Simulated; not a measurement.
# NH3, r2SCAN: a self-consistent calculation at fixed positions

Program: an electronic-structure code (development build), plane waves with its own PAW datasets. The system is an isolated atom, molecule or cluster in a periodic box.

## Input

Lengths are in Å, energies in eV and positions fractional. Keys for the starting density, mixing and convergence are left out.

```yaml
crystal:
  lattice:
    - [8.916104, 0.0, 0.0]
    - [0.0, 8.197078, 0.0]
    - [0.0, 0.0, 9.03862]
  atoms:
    - { symbol: "N", position: [0.519871262, 0.455901018, 0.505272244] }
    - { symbol: H, position: [0.580864466, 0.519984586, 0.586545697] }
    - { symbol: H, position: [0.529122141, 0.544098982, 0.413454303] }
    - { symbol: H, position: [0.419135534, 0.46650444, 0.535101902] }
kpoints:
  mp_grid: { grid: [1, 1, 1], shift: [0.0, 0.0, 0.0] }
magnetization:
  spin_polarized: false
scf:
  occupations: { method: fixed }
  lower_state_search: "off"
hamiltonian:
  pseudopotentials: { kind: paw }
  xc: r2scan
basis:
  ecutwfc: 500
```

## Result

- Free energy: -433.3296 eV per cell, -108.3324 eV per atom (its zero depends on the PAW datasets)
- Valence electrons: 8
- k-points at the start of the run: 1
- Spin: not polarised

Electrons near each atom are the smooth valence density's integral over a sphere (radii in Å: N 1.02, H 0.66). The spheres may overlap, only waves up to 11 Å⁻¹ are summed, and the values aren't ionic charges.

| Atom | Electrons |
|---|---|
| N 1 | 5.41 |
| H 2 | 0.90 |
| H 3 | 0.83 |
| H 4 | 1.12 |

Long-wave Fourier components of the smooth valence density, as its integral over the cell times exp(-iG·r), in electrons:

| h k l | d, Å | Re | Im |
|---|---|---|---|
| 0 0 1 | 9.039 | -7.38 | 0.32 |
| 1 0 0 | 8.916 | -7.36 | 0.83 |
| 0 1 0 | 8.197 | -7.21 | -1.33 |
| 1 0 1 | 6.348 | 6.75 | -0.98 |
| 1 0 -1 | 6.348 | 6.85 | -0.47 |
| 0 1 1 | 6.072 | 6.77 | 0.98 |
| 0 1 -1 | 6.072 | 6.55 | 1.60 |
| 1 1 0 | 6.034 | 6.72 | 0.50 |
| 1 -1 0 | 6.034 | 6.58 | -1.97 |
| 1 1 1 | 5.019 | -6.27 | -0.32 |
| 1 1 -1 | 5.019 | -6.17 | -0.79 |
| 1 -1 1 | 5.019 | -5.93 | 2.11 |
| 1 -1 -1 | 5.019 | -6.23 | 1.59 |
| 0 0 2 | 4.519 | 5.83 | -0.56 |

This state isn't known to be the ground state.
